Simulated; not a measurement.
# Cl12Ru4, a composed functional: a self-consistent calculation at fixed positions

Program: an electronic-structure code (development build), plane waves with its own PAW datasets. The cell is strained, with displaced atoms. It was generated, and needn't be a real material.

## Input

Lengths are in Å, energies in eV and positions fractional. Keys for the starting density, mixing and convergence are left out.

```yaml
crystal:
  lattice:
    - [10.921482, 0.194459, 0.019424]
    - [0.103591, 5.760536, 0.04242]
    - [0.011214, 0.045975, 6.151138]
  atoms:
    - { symbol: Cl, position: [0.601254, 0.195099, 0.604093] }
    - { symbol: Cl, position: [0.913295, 0.279405, 0.597436] }
    - { symbol: Cl, position: [0.100175, 0.753759, 0.395124] }
    - { symbol: Cl, position: [0.391374, 0.726642, 0.401909] }
    - { symbol: Ru, position: [0.257856, 0.04627, 0.289925] }
    - { symbol: Ru, position: [0.246, 0.465118, 0.267068] }
    - { symbol: Ru, position: [0.754628, 0.937419, 0.750989] }
    - { symbol: Ru, position: [0.747607, 0.507945, 0.749687] }
    - { symbol: Cl, position: [0.412309, 0.212528, 0.122872] }
    - { symbol: Cl, position: [0.101666, 0.269736, 0.084356] }
    - { symbol: Cl, position: [0.932443, 0.739399, 0.894972] }
    - { symbol: Cl, position: [0.600337, 0.74567, 0.900941] }
    - { symbol: Cl, position: [0.245861, 0.245293, 0.549715] }
    - { symbol: Cl, position: [0.756129, 0.747932, 0.444183] }
    - { symbol: Cl, position: [0.25408, 0.778054, 0.916219] }
    - { symbol: Cl, position: [0.739456, 0.234233, 0.072591] }
kpoints:
  mp_grid: { grid: [2, 3, 3], shift: [0.5, 0.5, 0.0] }
magnetization:
  spin_polarized: false
scf:
  occupations: { method: cold, width: 0.0852 }
  lower_state_search: "off"
hamiltonian:
  pseudopotentials: { kind: paw }
  xc: { exchange: r2scan, correlation: pbe }
basis:
  ecutwfc: 500
```

## Result

- Free energy: -36572.6419 eV per cell, -2285.7901 eV per atom (its zero depends on the PAW datasets)
- Energy extrapolated to zero smearing: -36572.6419 eV per cell
- Valence electrons: 148
- k-points at the start of the run: 9
- Spin: not polarised

Electrons near each atom are the smooth valence density's integral over a sphere (radii in Å: Cl 1.28, Ru 1.40). The spheres may overlap, only waves up to 11 Å⁻¹ are summed, and the values aren't ionic charges.

| Atom | Electrons |
|---|---|
| Cl 1 | 6.22 |
| Cl 2 | 6.20 |
| Cl 3 | 6.23 |
| Cl 4 | 6.28 |
| Ru 5 | 15.65 |
| Ru 6 | 15.39 |
| Ru 7 | 15.27 |
| Ru 8 | 15.06 |
| Cl 9 | 6.32 |
| Cl 10 | 6.27 |
| Cl 11 | 6.18 |
| Cl 12 | 6.37 |
| Cl 13 | 6.79 |
| Cl 14 | 6.38 |
| Cl 15 | 6.15 |
| Cl 16 | 6.18 |

Long-wave Fourier components of the smooth valence density, as the integral over the cell of the density times exp(-iG·r), in electrons:

| h k l | d, Å | Re | Im |
|---|---|---|---|
| 1 0 0 | 10.916 | 0.63 | -1.52 |
| 0 0 1 | 6.151 | -5.77 | 0.60 |
| 0 1 0 | 5.757 | 0.67 | -0.41 |
| 2 0 0 | 5.458 | -59.0 | -0.97 |
| 1 0 1 | 5.366 | -58.7 | 6.78 |
| 1 0 -1 | 5.351 | 58.1 | 3.10 |
| 1 1 0 | 5.169 | -15.2 | 0.16 |
| 1 -1 0 | 5.019 | 7.22 | -1.94 |
| 0 1 1 | 4.234 | -13.6 | 1.02 |
| 0 1 -1 | 4.173 | 12.5 | 1.10 |
| 2 0 1 | 4.089 | 7.52 | -1.85 |
| 2 0 -1 | 4.076 | 4.73 | -3.06 |
| 2 1 0 | 4.034 | -1.29 | 1.80 |
| 1 1 1 | 3.986 | 4.61 | 2.41 |

This state isn't known to be the ground state.
